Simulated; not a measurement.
# Se4Na4K3, r2SCAN: a self-consistent calculation at fixed positions

Program: an electronic-structure code (development build), plane waves with its own PAW datasets. The cell is a crystal's, with a point defect. It was generated, and needn't be a real material.

## Input

Lengths are in Å, energies in eV and positions fractional. Keys for the starting density, mixing and convergence are left out.

```yaml
crystal:
  lattice:
    - [8.127454, 0.00236, 0.000293]
    - [0.00141, 4.86233, -0.002137]
    - [0.000314, -0.003838, 8.718985]
  atoms:
    - { symbol: Se, position: [0.215243, 0.228794, 0.381304] }
    - { symbol: Se, position: [0.260666, 0.737843, 0.891931] }
    - { symbol: Se, position: [0.705448, 0.227549, 0.118354] }
    - { symbol: Se, position: [0.759982, 0.757211, 0.598388] }
    - { symbol: Na, position: [0.361768, 0.299417, 0.052523] }
    - { symbol: Na, position: [0.154294, 0.690994, 0.57138] }
    - { symbol: Na, position: [0.846708, 0.2524, 0.410239] }
    - { symbol: Na, position: [0.668207, 0.711188, 0.926469] }
    - { symbol: K, position: [0.471396, 0.272054, 0.68373] }
    - { symbol: K, position: [0.009189, 0.760727, 0.156803] }
    - { symbol: K, position: [0.506914, 0.774159, 0.324044] }
kpoints:
  mp_grid: { grid: [3, 4, 2], shift: [0.0, 0.5, 0.5] }
magnetization:
  spin_polarized: false
scf:
  occupations: { method: methfessel_paxton, width: 0.0197 }
  lower_state_search: "off"
hamiltonian:
  pseudopotentials: { kind: paw }
  xc: r2scan
total_charge: -2
basis:
  ecutwfc: 500
```

## Result

- Free energy: -32497.6880 eV per cell, -2954.3353 eV per atom (its zero depends on the PAW datasets)
- Energy extrapolated to zero smearing: -32497.6880 eV per cell
- Valence electrons: 129
- k-points at the start of the run: 12
- Spin: not polarised

Electrons near each atom are the smooth valence density's integral over a sphere (radii in Å: Se 1.40, Na 1.40, K 1.40). The spheres may overlap, only waves up to 11 Å⁻¹ are summed, and the values aren't ionic charges.

| Atom | Electrons |
|---|---|
| Se 1 | 15.09 |
| Se 2 | 15.09 |
| Se 3 | 15.12 |
| Se 4 | 15.07 |
| Na 5 | 8.36 |
| Na 6 | 8.29 |
| Na 7 | 8.31 |
| Na 8 | 8.28 |
| K 9 | 7.87 |
| K 10 | 7.88 |
| K 11 | 7.89 |

Long-wave Fourier components of the smooth valence density, as its integral over the cell times exp(-iG·r), in electrons:

| h k l | d, Å | Re | Im |
|---|---|---|---|
| 0 0 1 | 8.719 | -2.19 | -8.66 |
| 1 0 0 | 8.127 | -8.87 | -0.89 |
| 1 0 1 | 5.945 | -9.93 | -7.69 |
| 1 0 -1 | 5.945 | -15.9 | 4.73 |
| 0 1 0 | 4.862 | -3.21 | 6.65 |
| 0 0 2 | 4.359 | 16.9 | -2.79 |
| 0 1 -1 | 4.248 | 27.1 | 8.45 |
| 0 1 1 | 4.245 | -31.7 | -3.42 |
| 1 1 0 | 4.174 | -0.05 | 11.7 |
| 1 -1 0 | 4.171 | 2.18 | -3.42 |
| 2 0 0 | 4.064 | -40.4 | -7.09 |
| 1 0 2 | 3.842 | 32.7 | -0.30 |
| 1 0 -2 | 3.842 | -25.2 | 1.22 |
| 1 1 -1 | 3.766 | 27.8 | 10.3 |

This state isn't known to be the ground state.
